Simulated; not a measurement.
# Te2Au2P2Se6, a composed functional: a self-consistent calculation at fixed positions

Program: an electronic-structure code (development build), plane waves with its own PAW datasets. The cell is a known structure type with other elements put in, at an estimated volume. It was generated, and needn't be a real material.

## Input

Lengths are in Å, energies in eV and positions fractional. Keys for the starting density, mixing and convergence are left out.

```yaml
crystal:
  lattice:
    - [6.15868, 3.606403, 0.0]
    - [6.15868, -3.606403, 0.0]
    - [-1.948885, -3.606403, -7.239548]
  atoms:
    - { symbol: Te, position: [0.0527, 0.28499, 0.76771] }
    - { symbol: Te, position: [0.9473, 0.71501, 0.23229] }
    - { symbol: Au, position: [0.2386, 0.7614, 0.0] }
    - { symbol: Au, position: [0.7614, 0.2386, 0.0] }
    - { symbol: P, position: [0.3787, 0.0303, 0.3484] }
    - { symbol: P, position: [0.6213, 0.9697, 0.6516] }
    - { symbol: Se, position: [0.42261, 0.2355, 0.18711] }
    - { symbol: Se, position: [0.57739, 0.7645, 0.81289] }
    - { symbol: Se, position: [0.99352, 0.80697, 0.67271] }
    - { symbol: Se, position: [0.52032, 0.67919, 0.32729] }
    - { symbol: Se, position: [0.00648, 0.19303, 0.32729] }
    - { symbol: Se, position: [0.47968, 0.32081, 0.67271] }
kpoints:
  mp_grid: { grid: [4, 3, 3], shift: [0.0, 0.5, 0.0] }
magnetization:
  spin_polarized: false
scf:
  occupations: { method: cold, width: 0.0419 }
  lower_state_search: "off"
hamiltonian:
  pseudopotentials: { kind: paw }
  xc: { exchange: b88, correlation: none }
basis:
  ecutwfc: 420
```

## Result

- Free energy: -74057.8953 eV per cell, -6171.4913 eV per atom (its zero depends on the PAW datasets)
- Energy extrapolated to zero smearing: -74057.8950 eV per cell
- Valence electrons: 176
- k-points at the start of the run: 19
- Spin: not polarised

Electrons near each atom are the smooth valence density's integral over a sphere (radii in Å: Te 1.40, Au 1.40, P 1.39, Se 1.40). The spheres may overlap, only waves up to 11 Å⁻¹ are summed, and the values aren't ionic charges.

| Atom | Electrons |
|---|---|
| Te 1 | 13.82 |
| Te 2 | 13.82 |
| Au 3 | 17.83 |
| Au 4 | 17.83 |
| P 5 | 4.99 |
| P 6 | 4.99 |
| Se 7 | 14.95 |
| Se 8 | 14.95 |
| Se 9 | 15.06 |
| Se 10 | 15.07 |
| Se 11 | 15.06 |
| Se 12 | 15.07 |

Long-wave Fourier components of the smooth valence density, as its integral over the cell times exp(-iG·r), in electrons:

| h k l | d, Å | Re | Im |
|---|---|---|---|
| 0 0 1 | 7.239 | 16.9 | 0.00 |
| 1 0 -1 | 5.972 | 4.09 | 0.00 |
| 0 1 0 | 5.972 | 4.09 | 0.00 |
| 1 1 0 | 5.947 | 14.9 | 0.00 |
| 1 0 0 | 5.417 | -2.19 | 0.00 |
| 0 1 1 | 5.417 | -2.18 | 0.00 |
| 1 1 -1 | 5.324 | 26.0 | 0.00 |
| 1 1 1 | 4.102 | 11.6 | 0.00 |
| 0 1 -1 | 4.077 | 2.71 | 0.00 |
| 1 0 -2 | 4.077 | 2.70 | 0.00 |
| 0 0 2 | 3.620 | -39.6 | 0.00 |
| 1 -1 -1 | 3.606 | -24.5 | 0.00 |
| 0 1 2 | 3.574 | -6.38 | 0.00 |
| 1 0 1 | 3.574 | -6.39 | 0.00 |

This state isn't known to be the ground state.
